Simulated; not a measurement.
# P2B2, PBE: a self-consistent calculation at fixed positions

Program: an electronic-structure code (development build), plane waves with its own PAW datasets. The cell is a crystal's, with a point defect. It was generated, and needn't be a real material.

## Input

Lengths are in Å, energies in eV and positions fractional. Keys for the starting density, mixing and convergence are left out.

```yaml
crystal:
  lattice:
    - [-2.306869, 0.015828, 2.337561]
    - [2.290531, 0.026309, 2.321223]
    - [0.010481, 4.668566, 0.042137]
  atoms:
    - { symbol: P, position: [0.033418, 0.474575, 0.236364] }
    - { symbol: B, position: [0.495829, 0.038518, 0.729409] }
    - { symbol: B, position: [0.013734, 0.00421, 0.978617] }
    - { symbol: P, position: [0.5196, 0.46672, 0.491716] }
kpoints:
  mp_grid: { grid: [6, 6, 4], shift: [0.0, 0.0, 0.5] }
magnetization:
  spin_polarized: false
scf:
  occupations: { method: cold, width: 0.0305 }
  lower_state_search: "off"
hamiltonian:
  pseudopotentials: { kind: paw }
  xc: pbe
basis:
  ecutwfc: 420
```

## Result

- Free energy: -1821.8654 eV per cell, -455.4663 eV per atom (its zero depends on the PAW datasets)
- Energy extrapolated to zero smearing: -1821.8654 eV per cell
- Valence electrons: 16
- k-points at the start of the run: 72
- Spin: not polarised

Electrons near each atom are the smooth valence density's integral over a sphere (radii in Å: P 1.39, B 1.15). The spheres may overlap, only waves up to 11 Å⁻¹ are summed, and the values aren't ionic charges.

| Atom | Electrons |
|---|---|
| P 1 | 5.39 |
| B 2 | 3.01 |
| B 3 | 2.82 |
| P 4 | 5.54 |

Long-wave Fourier components of the smooth valence density, as its integral over the cell times exp(-iG·r), in electrons:

| h k l | d, Å | Re | Im |
|---|---|---|---|
| 0 0 1 | 4.668 | -1.03 | -0.87 |
| 1 0 0 | 3.284 | -0.06 | -0.37 |
| 0 1 0 | 3.260 | -0.88 | -1.20 |
| 1 0 1 | 2.698 | 2.55 | -2.57 |
| 0 1 1 | 2.693 | 2.31 | 3.00 |
| 1 0 -1 | 2.674 | 2.95 | 1.97 |
| 0 1 -1 | 2.653 | 2.09 | -2.37 |
| 0 0 2 | 2.334 | -0.01 | -0.04 |
| 1 1 0 | 2.329 | -0.01 | 0.22 |
| 1 -1 0 | 2.299 | 0.02 | -0.25 |
| 1 1 1 | 2.099 | -0.04 | -0.20 |
| 1 1 -1 | 2.069 | 0.19 | -0.17 |
| 1 -1 -1 | 2.066 | -0.24 | 0.23 |
| 1 -1 1 | 2.058 | 0.46 | 0.14 |

This state isn't known to be the ground state.
